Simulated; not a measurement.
# Ni4CeCd, PBE: a self-consistent calculation at fixed positions

Program: an electronic-structure code (development build), plane waves with its own PAW datasets. The cell matches entry 7222711 of the Crystallography Open Database, at 1.037 times its volume per atom.

## Input

Lengths are in Å, energies in eV and positions fractional. Keys for the starting density, mixing and convergence are left out.

```yaml
crystal:
  lattice:
    - [0.0, 3.577646, 3.577646]
    - [3.577646, 0.0, 3.577646]
    - [3.577646, 3.577646, 0.0]
  atoms:
    - { symbol: Ni, position: [0.62567, 0.62567, 0.62567] }
    - { symbol: Ni, position: [0.12299, 0.62567, 0.62567] }
    - { symbol: Ni, position: [0.62567, 0.62567, 0.12299] }
    - { symbol: Ni, position: [0.62567, 0.12299, 0.62567] }
    - { symbol: Ce, position: [0.25, 0.25, 0.25] }
    - { symbol: Cd, position: [0.0, 0.0, 0.0] }
kpoints:
  mp_grid: { grid: [4, 4, 4], shift: [0.0, 0.0, 0.0] }
magnetization:
  spin_polarized: false
scf:
  occupations: { method: fermi_dirac }
  lower_state_search: "off"
hamiltonian:
  pseudopotentials: { kind: paw }
  xc: pbe
basis:
  ecutwfc: 420
```

## Result

- Free energy: -38191.0704 eV per cell, -6365.1784 eV per atom (its zero depends on the PAW datasets)
- Energy extrapolated to zero smearing: -38190.9814 eV per cell
- Valence electrons: 104
- k-points at the start of the run: 8
- Spin: not polarised

Electrons near each atom are the smooth valence density's integral over a sphere (radii in Å: Ni 1.38, Ce 1.40, Cd 1.40). The spheres may overlap, only waves up to 11 Å⁻¹ are summed, and the values aren't ionic charges.

| Atom | Electrons |
|---|---|
| Ni 1 | 17.72 |
| Ni 2 | 17.72 |
| Ni 3 | 17.72 |
| Ni 4 | 17.72 |
| Ce 5 | 9.43 |
| Cd 6 | 18.83 |

Long-wave Fourier components of the smooth valence density, as the integral over the cell of the density times exp(-iG·r), in electrons:

| h k l | d, Å | Re | Im |
|---|---|---|---|
| 0 1 0 | 4.131 | -5.56 | 15.0 |
| 1 0 0 | 4.131 | -5.56 | 15.0 |
| 1 1 1 | 4.131 | -5.56 | -15.0 |
| 0 0 1 | 4.131 | -5.56 | 15.0 |
| 0 1 1 | 3.578 | 8.52 | 0.00 |
| 1 0 1 | 3.578 | 8.52 | 0.00 |
| 1 1 0 | 3.578 | 8.52 | 0.00 |
| 1 1 2 | 2.530 | 15.0 | 0.00 |
| 1 2 1 | 2.530 | 15.0 | 0.00 |
| 1 -1 0 | 2.530 | 15.0 | 0.00 |
| 2 1 1 | 2.530 | 15.0 | 0.00 |
| 0 1 -1 | 2.530 | 15.0 | 0.00 |
| 1 0 -1 | 2.530 | 15.0 | 0.00 |
| 0 1 2 | 2.157 | 25.9 | 17.6 |

This state isn't known to be the ground state. Spin polarisation was switched off, and a magnetic state may lie much lower.
